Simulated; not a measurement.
# N6Sc13, PBE: a self-consistent calculation at fixed positions

Program: an electronic-structure code (development build), plane waves with its own PAW datasets. The system is an isolated atom, molecule or cluster in a periodic box.

## Input

Lengths are in Å, energies in eV and positions fractional. Keys for the starting density, mixing and convergence are left out.

```yaml
crystal:
  lattice:
    - [16.080352, 0.0, 0.0]
    - [0.0, 16.080352, 0.0]
    - [0.0, 0.0, 16.080352]
  atoms:
    - { symbol: "N", position: [0.5, 0.5, 0.366745697] }
    - { symbol: "N", position: [0.5, 0.366745697, 0.5] }
    - { symbol: Sc, position: [0.5, 0.366745697, 0.366745697] }
    - { symbol: "N", position: [0.633254303, 0.5, 0.5] }
    - { symbol: Sc, position: [0.633254303, 0.5, 0.366745697] }
    - { symbol: Sc, position: [0.633254303, 0.366745697, 0.5] }
    - { symbol: "N", position: [0.366745697, 0.5, 0.5] }
    - { symbol: Sc, position: [0.366745697, 0.5, 0.366745697] }
    - { symbol: "N", position: [0.5, 0.633254303, 0.5] }
    - { symbol: Sc, position: [0.5, 0.633254303, 0.366745697] }
    - { symbol: Sc, position: [0.366745697, 0.366745697, 0.5] }
    - { symbol: "N", position: [0.5, 0.5, 0.633254303] }
    - { symbol: Sc, position: [0.5, 0.5, 0.5] }
    - { symbol: Sc, position: [0.633254303, 0.633254303, 0.5] }
    - { symbol: Sc, position: [0.5, 0.366745697, 0.633254303] }
    - { symbol: Sc, position: [0.633254303, 0.5, 0.633254303] }
    - { symbol: Sc, position: [0.366745697, 0.633254303, 0.5] }
    - { symbol: Sc, position: [0.366745697, 0.5, 0.633254303] }
    - { symbol: Sc, position: [0.5, 0.633254303, 0.633254303] }
kpoints:
  mp_grid: { grid: [1, 1, 1], shift: [0.0, 0.0, 0.0] }
magnetization:
  spin_polarized: true
scf:
  occupations: { method: fermi_dirac }
hamiltonian:
  pseudopotentials: { kind: paw }
  xc: pbe
basis:
  ecutwfc: 420
```

## Result

- Free energy: -30073.6783 eV per cell, -1582.8252 eV per atom (its zero depends on the PAW datasets)
- Energy extrapolated to zero smearing: -30073.4366 eV per cell
- Valence electrons: 173
- k-points at the start of the run: 1
- Spin: collinear, with every site's spin moment under 0.01 μB

Electrons near each atom are the smooth valence density's integral over a sphere (radii in Å: N 1.02, Sc 1.40). The spheres may overlap, only waves up to 11 Å⁻¹ are summed, and the values aren't ionic charges.

| Atom | Electrons |
|---|---|
| N 1 | 4.93 |
| N 2 | 4.93 |
| Sc 3 | 9.75 |
| N 4 | 4.93 |
| Sc 5 | 9.75 |
| Sc 6 | 9.75 |
| N 7 | 4.93 |
| Sc 8 | 9.75 |
| N 9 | 4.93 |
| Sc 10 | 9.75 |
| Sc 11 | 9.75 |
| N 12 | 4.93 |
| Sc 13 | 10.48 |
| Sc 14 | 9.75 |
| Sc 15 | 9.75 |
| Sc 16 | 9.75 |
| Sc 17 | 9.75 |
| Sc 18 | 9.75 |
| Sc 19 | 9.75 |

Long-wave Fourier components of the smooth valence density, as its integral over the cell times exp(-iG·r), in electrons:

| h k l | d, Å | Re | Im |
|---|---|---|---|
| 0 0 1 | 16.080 | -137 | 0.00 |
| 0 1 0 | 16.080 | -137 | 0.00 |
| 1 0 0 | 16.080 | -137 | 0.00 |
| 0 1 1 | 11.370 | 108 | 0.00 |
| 0 1 -1 | 11.370 | 108 | 0.00 |
| 1 0 1 | 11.370 | 108 | 0.00 |
| 1 0 -1 | 11.370 | 108 | 0.00 |
| 1 1 0 | 11.370 | 108 | 0.00 |
| 1 -1 0 | 11.370 | 108 | 0.00 |
| 1 1 1 | 9.284 | -85.0 | 0.00 |
| 1 1 -1 | 9.284 | -85.0 | 0.00 |
| 1 -1 1 | 9.284 | -85.0 | 0.00 |
| 1 -1 -1 | 9.284 | -85.0 | 0.00 |
| 0 0 2 | 8.040 | 59.9 | 0.00 |

This state isn't known to be the ground state.
